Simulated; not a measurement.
# HSiGaLa, PBEsol: a self-consistent calculation at fixed positions

Program: an electronic-structure code (development build), plane waves with its own PAW datasets. The cell is a known structure type with other elements put in, then strained and with its atoms displaced. It was generated, and needn't be a real material.

## Input

Lengths are in Å, energies in eV and positions fractional. Keys for the starting density, mixing and convergence are left out.

```yaml
crystal:
  lattice:
    - [2.150165, 3.731591, 0.008761]
    - [-2.168398, 3.742118, 0.033361]
    - [-0.027868, 0.02755, 4.861801]
  atoms:
    - { symbol: H, position: [0.661704, 0.650992, 0.987781] }
    - { symbol: Si, position: [0.296899, 0.363471, 0.416524] }
    - { symbol: Ga, position: [0.676331, 0.636129, 0.587832] }
    - { symbol: La, position: [0.95573, 0.044637, 0.039904] }
kpoints:
  mp_grid: { grid: [5, 5, 4], shift: [0.0, 0.5, 0.0] }
magnetization:
  spin_polarized: false
scf:
  occupations: { method: methfessel_paxton, width: 0.1403 }
  lower_state_search: "off"
hamiltonian:
  pseudopotentials: { kind: paw }
  xc: pbesol
basis:
  ecutwfc: 420
```

## Result

- Free energy: -10543.0854 eV per cell, -2635.7714 eV per atom (its zero depends on the PAW datasets)
- Energy extrapolated to zero smearing: -10543.0856 eV per cell
- Valence electrons: 29
- k-points at the start of the run: 51
- Spin: not polarised

Electrons near each atom are the smooth valence density's integral over a sphere (radii in Å: H 0.66, Si 1.40, Ga 1.40, La 1.40). The spheres may overlap, only waves up to 11 Å⁻¹ are summed, and the values aren't ionic charges.

| Atom | Electrons |
|---|---|
| H 1 | 0.62 |
| Si 2 | 3.21 |
| Ga 3 | 12.09 |
| La 4 | 8.21 |

Long-wave Fourier components of the smooth valence density, as its integral over the cell times exp(-iG·r), in electrons:

| h k l | d, Å | Re | Im |
|---|---|---|---|
| 0 0 1 | 4.861 | -3.82 | 2.80 |
| 0 1 0 | 3.747 | -3.04 | 5.38 |
| 1 1 0 | 3.737 | 0.36 | -8.57 |
| 1 0 0 | 3.731 | -0.18 | 9.51 |
| 0 1 1 | 2.990 | 4.60 | -9.38 |
| 1 1 1 | 2.979 | 11.8 | 3.21 |
| 1 0 -1 | 2.966 | 11.5 | -1.51 |
| 1 0 1 | 2.954 | 2.40 | -7.31 |
| 1 1 -1 | 2.947 | 2.01 | 8.19 |
| 0 1 -1 | 2.946 | 12.9 | -1.93 |
| 0 0 2 | 2.431 | 6.57 | -7.99 |
| 1 2 0 | 2.162 | 9.34 | 1.91 |
| 1 -1 0 | 2.159 | 9.26 | -0.84 |
| 2 1 0 | 2.153 | 9.69 | 1.14 |

This state isn't known to be the ground state.
